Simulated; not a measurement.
# Nd2Mg6, PBE: a self-consistent calculation at fixed positions

Program: an electronic-structure code (development build), plane waves with its own PAW datasets. The cell is a crystal's, with a point defect. It was generated, and needn't be a real material.

## Input

Lengths are in Å, energies in eV and positions fractional. Keys for the starting density, mixing and convergence are left out.

```yaml
crystal:
  lattice:
    - [-3.805799, 0.080273, 3.767571]
    - [3.83758, 0.035987, 3.799352]
    - [-0.044286, 7.737523, 0.116259]
  atoms:
    - { symbol: Nd, position: [0.985278, 0.025119, 0.000535] }
    - { symbol: Mg, position: [0.491039, 0.495473, 0.51542] }
    - { symbol: Mg, position: [0.036906, 0.007896, 0.509129] }
    - { symbol: Mg, position: [0.477005, 0.560156, 0.003759] }
    - { symbol: Mg, position: [0.004539, 0.491107, 0.253201] }
    - { symbol: Nd, position: [0.474819, 0.011128, 0.737542] }
    - { symbol: Mg, position: [0.018283, 0.501607, 0.761201] }
    - { symbol: Mg, position: [0.500956, 0.973404, 0.250345] }
kpoints:
  mp_grid: { grid: [4, 4, 3], shift: [0.0, 0.5, 0.0] }
magnetization:
  spin_polarized: false
scf:
  occupations: { method: fermi_dirac, width: 0.1131 }
  lower_state_search: "off"
hamiltonian:
  pseudopotentials: { kind: paw }
  xc: pbe
basis:
  ecutwfc: 420
```

## Result

- Free energy: -26201.0465 eV per cell, -3275.1308 eV per atom (its zero depends on the PAW datasets)
- Energy extrapolated to zero smearing: -26200.2547 eV per cell
- Valence electrons: 88
- k-points at the start of the run: 24
- Spin: not polarised

Electrons near each atom are the smooth valence density's integral over a sphere (radii in Å: Nd 1.40, Mg 1.40). The spheres may overlap, only waves up to 11 Å⁻¹ are summed, and the values aren't ionic charges.

| Atom | Electrons |
|---|---|
| Nd 1 | 11.57 |
| Mg 2 | 8.83 |
| Mg 3 | 8.85 |
| Mg 4 | 8.85 |
| Mg 5 | 8.80 |
| Nd 6 | 11.60 |
| Mg 7 | 8.85 |
| Mg 8 | 8.83 |

Long-wave Fourier components of the smooth valence density, as its integral over the cell times exp(-iG·r), in electrons:

| h k l | d, Å | Re | Im |
|---|---|---|---|
| 0 0 1 | 7.734 | 2.49 | 4.08 |
| 0 1 0 | 5.400 | 4.35 | 1.16 |
| 1 0 0 | 5.353 | -0.11 | -5.68 |
| 1 0 1 | 4.464 | 5.08 | 0.81 |
| 0 1 1 | 4.456 | 2.09 | 3.41 |
| 0 1 -1 | 4.400 | -1.15 | 1.22 |
| 1 0 -1 | 4.342 | 0.10 | 3.28 |
| 0 0 2 | 3.867 | -0.03 | -2.73 |
| 1 -1 0 | 3.821 | -1.03 | 5.69 |
| 1 1 0 | 3.782 | -0.37 | -5.13 |
| 1 -1 1 | 3.442 | 2.23 | 8.05 |
| 1 1 1 | 3.439 | -1.20 | 0.27 |
| 1 -1 -1 | 3.410 | -3.86 | 5.83 |
| 1 1 -1 | 3.357 | 1.91 | -1.68 |

This state isn't known to be the ground state.
